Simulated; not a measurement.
# AgCd2Au, PBE: a self-consistent calculation at fixed positions

Program: an electronic-structure code (development build), plane waves with its own PAW datasets. The cell matches entry 2310024 of the Crystallography Open Database, at 1.002 times its volume per atom.

## Input

Lengths are in Å, energies in eV and positions fractional. Keys for the starting density, mixing and convergence are left out.

```yaml
crystal:
  lattice:
    - [0.0, 3.325784, 3.325784]
    - [3.325784, 0.0, 3.325784]
    - [3.325784, 3.325784, 0.0]
  atoms:
    - { symbol: Ag, position: [0.0, 0.0, 0.0] }
    - { symbol: Cd, position: [0.25, 0.25, 0.25] }
    - { symbol: Cd, position: [0.75, 0.75, 0.75] }
    - { symbol: Au, position: [0.5, 0.5, 0.5] }
kpoints:
  mp_grid: { grid: [5, 5, 5], shift: [0.0, 0.0, 0.0] }
magnetization:
  spin_polarized: false
scf:
  occupations: { method: fermi_dirac }
  lower_state_search: "off"
hamiltonian:
  pseudopotentials: { kind: paw }
  xc: pbe
basis:
  ecutwfc: 420
```

## Result

- Free energy: -37249.3133 eV per cell, -9312.3283 eV per atom (its zero depends on the PAW datasets)
- Energy extrapolated to zero smearing: -37249.2945 eV per cell
- Valence electrons: 78
- k-points at the start of the run: 10
- Spin: not polarised

Electrons near each atom are the smooth valence density's integral over a sphere (radii in Å: Ag 1.40, Cd 1.40, Au 1.40). The spheres may overlap, only waves up to 11 Å⁻¹ are summed, and the values aren't ionic charges.

| Atom | Electrons |
|---|---|
| Ag 1 | 18.08 |
| Cd 2 | 18.80 |
| Cd 3 | 18.80 |
| Au 4 | 17.86 |

Long-wave Fourier components of the smooth valence density, as the integral over the cell of the density times exp(-iG·r), in electrons:

| h k l | d, Å | Re | Im |
|---|---|---|---|
| 0 1 0 | 3.840 | 0.62 | 0.00 |
| 1 0 0 | 3.840 | 0.62 | 0.00 |
| 1 1 1 | 3.840 | 0.62 | 0.00 |
| 0 0 1 | 3.840 | 0.62 | 0.00 |
| 1 1 0 | 3.326 | -2.41 | 0.00 |
| 0 1 1 | 3.326 | -2.41 | 0.00 |
| 1 0 1 | 3.326 | -2.41 | 0.00 |
| 0 1 -1 | 2.352 | 41.1 | 0.00 |
| 1 0 -1 | 2.352 | 41.1 | 0.00 |
| 1 2 1 | 2.352 | 41.1 | 0.00 |
| 1 -1 0 | 2.352 | 41.1 | 0.00 |
| 2 1 1 | 2.352 | 41.1 | 0.00 |
| 1 1 2 | 2.352 | 41.1 | 0.00 |
| 1 2 0 | 2.006 | 1.33 | 0.00 |

This state isn't known to be the ground state.
